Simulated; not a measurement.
# Na2O4Rh2, PBE: a self-consistent calculation at fixed positions

Program: an electronic-structure code (development build), plane waves with its own PAW datasets. The cell is strained, with displaced atoms. It was generated, and needn't be a real material.

## Input

Lengths are in Å, energies in eV and positions fractional. Keys for the starting density, mixing and convergence are left out.

```yaml
crystal:
  lattice:
    - [4.725163, 2.721351, 0.017582]
    - [-1.58543, 2.739322, 0.002314]
    - [1.587811, 0.918952, 5.304738]
  atoms:
    - { symbol: Na, position: [0.959597, 0.946412, 0.017487] }
    - { symbol: Na, position: [0.510014, 0.538382, 0.990001] }
    - { symbol: O, position: [0.283925, 0.486325, 0.673597] }
    - { symbol: O, position: [0.751681, 0.013416, 0.701132] }
    - { symbol: O, position: [0.284674, 0.045758, 0.276136] }
    - { symbol: O, position: [0.72748, 0.453667, 0.346501] }
    - { symbol: Rh, position: [0.972259, 0.527224, 0.545599] }
    - { symbol: Rh, position: [0.463611, 0.094125, 0.522521] }
kpoints:
  mp_grid: { grid: [4, 6, 4], shift: [0.5, 0.5, 0.0] }
magnetization:
  spin_polarized: false
scf:
  occupations: { method: fermi_dirac }
  lower_state_search: "off"
hamiltonian:
  pseudopotentials: { kind: paw }
  xc: pbe
basis:
  ecutwfc: 420
```

## Result

- Free energy: -18043.3782 eV per cell, -2255.4223 eV per atom (its zero depends on the PAW datasets)
- Energy extrapolated to zero smearing: -18043.3401 eV per cell
- Valence electrons: 76
- k-points at the start of the run: 48
- Spin: not polarised

Electrons near each atom are the smooth valence density's integral over a sphere (radii in Å: Na 1.40, O 0.95, Rh 1.40). The spheres may overlap, only waves up to 11 Å⁻¹ are summed, and the values aren't ionic charges.

| Atom | Electrons |
|---|---|
| Na 1 | 8.35 |
| Na 2 | 8.53 |
| O 3 | 5.96 |
| O 4 | 5.70 |
| O 5 | 5.61 |
| O 6 | 5.74 |
| Rh 7 | 16.52 |
| Rh 8 | 17.66 |

Long-wave Fourier components of the smooth valence density, as the integral over the cell of the density times exp(-iG·r), in electrons:

| h k l | d, Å | Re | Im |
|---|---|---|---|
| 0 0 1 | 5.299 | -20.4 | 5.78 |
| 1 0 0 | 5.148 | -3.13 | 1.92 |
| 1 0 1 | 4.510 | -0.37 | 3.25 |
| 1 0 -1 | 3.202 | 2.05 | 0.42 |
| 0 1 0 | 3.165 | -1.95 | -3.80 |
| 1 0 2 | 2.754 | -2.83 | -2.25 |
| 0 1 1 | 2.719 | 2.21 | 5.47 |
| 0 1 -1 | 2.715 | 4.40 | 11.5 |
| 1 -1 0 | 2.699 | -2.61 | -9.86 |
| 1 1 0 | 2.693 | -6.77 | 5.85 |
| 2 0 1 | 2.690 | -1.63 | -2.20 |
| 0 0 2 | 2.649 | 18.2 | -8.89 |
| 1 -1 1 | 2.592 | 14.2 | 7.59 |
| 1 1 1 | 2.590 | 13.9 | -4.80 |

This state isn't known to be the ground state.
